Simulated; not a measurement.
# Ag, PBE: a self-consistent calculation at fixed positions

Program: an electronic-structure code (development build), plane waves with its own PAW datasets. The system is an isolated atom, molecule or cluster in a periodic box.

## Input

Lengths are in Å, energies in eV and positions fractional. Keys for the starting density, mixing and convergence are left out.

```yaml
crystal:
  lattice:
    - [6.648518, 0.0, 0.0]
    - [0.0, 9.393233, 0.0]
    - [0.0, 0.0, 7.455502]
  atoms:
    - { symbol: Ag, position: [0.655287, 0.708485, 0.149139] }
kpoints:
  mp_grid: { grid: [1, 1, 1], shift: [0.0, 0.0, 0.0] }
magnetization:
  spin_polarized: false
scf:
  occupations: { method: fermi_dirac }
  lower_state_search: "off"
hamiltonian:
  pseudopotentials: { kind: paw }
  xc: pbe
basis:
  ecutwfc: 420
```

## Result

- Free energy: -7588.0627 eV per cell, -7588.0627 eV per atom (its zero depends on the PAW datasets)
- Energy extrapolated to zero smearing: -7587.9934 eV per cell
- Valence electrons: 19
- k-points at the start of the run: 1
- Spin: not polarised

Electrons near each atom are the smooth valence density's integral over a sphere (radii in Å: Ag 1.40). The spheres may overlap, only waves up to 11 Å⁻¹ are summed, and the values aren't ionic charges.

| Atom | Electrons |
|---|---|
| Ag 1 | 17.78 |

Long-wave Fourier components of the smooth valence density, as its integral over the cell times exp(-iG·r), in electrons:

| h k l | d, Å | Re | Im |
|---|---|---|---|
| 0 1 0 | 9.393 | -4.67 | 17.5 |
| 0 0 1 | 7.455 | 10.4 | -14.2 |
| 1 0 0 | 6.649 | -9.68 | 14.3 |
| 0 1 1 | 5.840 | 10.5 | 13.1 |
| 0 1 -1 | 5.840 | -15.7 | 6.13 |
| 1 1 0 | 5.427 | -10.8 | -12.5 |
| 1 -1 0 | 5.427 | 15.6 | 5.42 |
| 1 0 1 | 4.962 | 5.40 | 15.2 |
| 1 0 -1 | 4.962 | -16.1 | 0.62 |
| 0 2 0 | 4.697 | -13.7 | -7.90 |
| 1 1 1 | 4.388 | -15.4 | 1.25 |
| 1 1 -1 | 4.388 | 3.41 | -15.1 |
| 1 -1 1 | 4.388 | 12.7 | -8.77 |
| 1 -1 -1 | 4.388 | 4.56 | 14.8 |

This state isn't known to be the ground state.
